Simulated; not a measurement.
# Cr4Si2O8, PBE: a self-consistent calculation at fixed positions

Program: an electronic-structure code (development build), plane waves with its own PAW datasets. The cell is strained, with displaced atoms. It was generated, and needn't be a real material.

## Input

Lengths are in Å, energies in eV and positions fractional. Keys for the starting density, mixing and convergence are left out.

```yaml
crystal:
  lattice:
    - [-2.830535, 0.011199, 4.759171]
    - [2.801791, 0.021531, 4.742075]
    - [2.826281, 5.579339, 0.010515]
  atoms:
    - { symbol: Cr, position: [0.465093, 0.506872, 0.242027] }
    - { symbol: Cr, position: [0.76508, 0.738257, 0.256845] }
    - { symbol: Cr, position: [0.521263, 0.518418, 0.737375] }
    - { symbol: Cr, position: [0.231709, 0.246427, 0.752694] }
    - { symbol: Si, position: [0.14726, 0.148966, 0.258356] }
    - { symbol: Si, position: [0.879461, 0.882975, 0.740518] }
    - { symbol: O, position: [0.320052, 0.152149, 0.101245] }
    - { symbol: O, position: [0.148667, 0.307622, 0.408768] }
    - { symbol: O, position: [0.260553, 0.780086, 0.401955] }
    - { symbol: O, position: [0.752952, 0.254148, 0.087969] }
    - { symbol: O, position: [0.673249, 0.858352, 0.883979] }
    - { symbol: O, position: [0.866524, 0.677038, 0.608942] }
    - { symbol: O, position: [0.742396, 0.222223, 0.60127] }
    - { symbol: O, position: [0.214743, 0.742577, 0.898761] }
kpoints:
  mp_grid: { grid: [4, 4, 3], shift: [0.5, 0.0, 0.0] }
magnetization:
  spin_polarized: false
scf:
  occupations: { method: fermi_dirac }
  lower_state_search: "off"
hamiltonian:
  pseudopotentials: { kind: paw }
  xc: pbe
basis:
  ecutwfc: 420
```

## Result

- Free energy: -19320.5631 eV per cell, -1380.0402 eV per atom (its zero depends on the PAW datasets)
- Energy extrapolated to zero smearing: -19320.2892 eV per cell
- Valence electrons: 112
- k-points at the start of the run: 24
- Spin: not polarised

Electrons near each atom are the smooth valence density's integral over a sphere (radii in Å: Cr 1.40, Si 1.40, O 0.95). The spheres may overlap, only waves up to 11 Å⁻¹ are summed, and the values aren't ionic charges.

| Atom | Electrons |
|---|---|
| Cr 1 | 13.52 |
| Cr 2 | 13.35 |
| Cr 3 | 13.54 |
| Cr 4 | 13.51 |
| Si 5 | 7.68 |
| Si 6 | 8.22 |
| O 7 | 5.92 |
| O 8 | 6.03 |
| O 9 | 5.80 |
| O 10 | 5.66 |
| O 11 | 5.81 |
| O 12 | 5.90 |
| O 13 | 5.91 |
| O 14 | 5.89 |

Long-wave Fourier components of the smooth valence density, as its integral over the cell times exp(-iG·r), in electrons:

| h k l | d, Å | Re | Im |
|---|---|---|---|
| 0 0 1 | 5.574 | -1.06 | 1.36 |
| 1 1 0 | 4.750 | -0.76 | -0.95 |
| 1 0 0 | 4.454 | -14.7 | -1.38 |
| 1 0 -1 | 4.453 | -11.9 | -1.60 |
| 0 1 1 | 4.444 | 14.8 | 0.36 |
| 0 1 0 | 4.423 | -16.8 | 1.10 |
| 1 1 1 | 3.628 | -1.81 | 1.40 |
| 1 1 -1 | 3.603 | 2.63 | 1.38 |
| 0 1 2 | 2.955 | 2.27 | -0.34 |
| 1 0 1 | 2.952 | -1.55 | 0.73 |
| 1 0 -2 | 2.951 | 1.20 | -2.67 |
| 0 1 -1 | 2.936 | -1.85 | -1.74 |
| 1 -1 -1 | 2.816 | -0.53 | -0.10 |
| 0 0 2 | 2.787 | -27.0 | -1.14 |

This state isn't known to be the ground state.
